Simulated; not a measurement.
# Pd4Zr2, PBE: a self-consistent calculation at fixed positions

Program: an electronic-structure code (development build), plane waves with its own PAW datasets. The cell is a known structure type with other elements put in, then strained and with its atoms displaced. It was generated, and needn't be a real material.

## Input

Lengths are in Å, energies in eV and positions fractional. Keys for the starting density, mixing and convergence are left out.

```yaml
crystal:
  lattice:
    - [0.077439, 3.805285, 3.750027]
    - [3.778323, 0.22875, 3.598716]
    - [3.65078, 3.526431, 0.356293]
  atoms:
    - { symbol: Pd, position: [0.635303, 0.590031, 0.609465] }
    - { symbol: Pd, position: [0.137296, 0.630669, 0.590734] }
    - { symbol: Pd, position: [0.663514, 0.599062, 0.135959] }
    - { symbol: Pd, position: [0.64026, 0.092458, 0.627863] }
    - { symbol: Zr, position: [0.037829, 0.003399, 0.974502] }
    - { symbol: Zr, position: [0.255693, 0.228195, 0.232542] }
kpoints:
  mp_grid: { grid: [4, 5, 5], shift: [0.0, 0.5, 0.5] }
magnetization:
  spin_polarized: false
scf:
  occupations: { method: fermi_dirac }
  lower_state_search: "off"
hamiltonian:
  pseudopotentials: { kind: paw }
  xc: pbe
basis:
  ecutwfc: 420
```

## Result

- Free energy: -36259.0947 eV per cell, -6043.1825 eV per atom (its zero depends on the PAW datasets)
- Energy extrapolated to zero smearing: -36258.9987 eV per cell
- Valence electrons: 96
- k-points at the start of the run: 51
- Spin: not polarised

Electrons near each atom are the smooth valence density's integral over a sphere (radii in Å: Pd 1.40, Zr 1.40). The spheres may overlap, only waves up to 11 Å⁻¹ are summed, and the values aren't ionic charges.

| Atom | Electrons |
|---|---|
| Pd 1 | 17.83 |
| Pd 2 | 17.85 |
| Pd 3 | 18.14 |
| Pd 4 | 18.00 |
| Zr 5 | 10.17 |
| Zr 6 | 10.20 |

Long-wave Fourier components of the smooth valence density, as the integral over the cell of the density times exp(-iG·r), in electrons:

| h k l | d, Å | Re | Im |
|---|---|---|---|
| 1 1 1 | 4.381 | -16.2 | -11.2 |
| 1 0 0 | 4.258 | -9.02 | 13.1 |
| 0 1 0 | 4.006 | -12.1 | 10.3 |
| 0 0 1 | 3.821 | -14.3 | 9.27 |
| 0 1 1 | 3.671 | 2.96 | -0.18 |
| 1 0 1 | 3.523 | 1.12 | -1.73 |
| 1 1 0 | 3.465 | 0.83 | -2.46 |
| 2 1 1 | 2.670 | 9.19 | -7.06 |
| 1 2 1 | 2.597 | 10.9 | -5.71 |
| 1 -1 0 | 2.568 | 8.68 | -5.29 |
| 1 1 2 | 2.517 | 9.29 | 4.31 |
| 1 0 -1 | 2.449 | 8.92 | -0.22 |
| 0 1 -1 | 2.310 | 8.08 | -5.83 |
| 1 2 2 | 2.250 | 19.9 | -11.7 |

This state isn't known to be the ground state.
